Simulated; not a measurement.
# Ge2YbRh2, PBE: a self-consistent calculation at fixed positions

Program: an electronic-structure code (development build), plane waves with its own PAW datasets. The cell is strained, with displaced atoms. It was generated, and needn't be a real material.

## Input

Lengths are in Å, energies in eV and positions fractional. Keys for the starting density, mixing and convergence are left out.

```yaml
crystal:
  lattice:
    - [-0.018451, 4.005019, 0.012249]
    - [3.98571, -0.018451, 0.006832]
    - [1.975164, 1.978108, -4.94942]
  atoms:
    - { symbol: Ge, position: [0.368114, 0.372845, 0.237618] }
    - { symbol: Ge, position: [0.609454, 0.612652, 0.756253] }
    - { symbol: Yb, position: [0.015949, 0.984432, 0.993607] }
    - { symbol: Rh, position: [0.727701, 0.244875, 0.514907] }
    - { symbol: Rh, position: [0.242735, 0.738785, 0.500545] }
kpoints:
  mp_grid: { grid: [5, 5, 4], shift: [0.0, 0.0, 0.5] }
magnetization:
  spin_polarized: false
scf:
  occupations: { method: gaussian, width: 0.0166 }
  lower_state_search: "off"
hamiltonian:
  pseudopotentials: { kind: paw }
  xc: pbe
basis:
  ecutwfc: 420
```

## Result

- Free energy: -35194.1154 eV per cell, -7038.8231 eV per atom (its zero depends on the PAW datasets)
- Energy extrapolated to zero smearing: -35194.1149 eV per cell
- Valence electrons: 86
- k-points at the start of the run: 50
- Spin: not polarised

Electrons near each atom are the smooth valence density's integral over a sphere (radii in Å: Ge 1.40, Yb 1.40, Rh 1.40). The spheres may overlap, only waves up to 11 Å⁻¹ are summed, and the values aren't ionic charges.

| Atom | Electrons |
|---|---|
| Ge 1 | 13.57 |
| Ge 2 | 13.76 |
| Yb 3 | 22.15 |
| Rh 4 | 16.66 |
| Rh 5 | 16.65 |

Long-wave Fourier components of the smooth valence density, as its integral over the cell times exp(-iG·r), in electrons:

| h k l | d, Å | Re | Im |
|---|---|---|---|
| 0 0 1 | 4.959 | -6.60 | 2.24 |
| 1 0 0 | 3.721 | 1.48 | -3.07 |
| 1 0 1 | 3.706 | 2.73 | -2.52 |
| 0 1 0 | 3.703 | 2.09 | 1.06 |
| 0 1 1 | 3.694 | 4.19 | 1.52 |
| 1 -1 0 | 2.838 | 13.9 | -3.52 |
| 1 1 1 | 2.812 | 14.1 | 1.18 |
| 1 0 -1 | 2.557 | 27.6 | -1.25 |
| 0 1 -1 | 2.549 | 25.4 | 1.10 |
| 1 0 2 | 2.542 | 26.6 | 0.92 |
| 0 1 2 | 2.540 | 23.7 | 3.65 |
| 0 0 2 | 2.479 | 14.8 | -1.22 |
| 1 -1 -1 | 2.465 | 32.3 | -1.80 |
| 1 -1 1 | 2.461 | 32.8 | -2.33 |

This state isn't known to be the ground state.
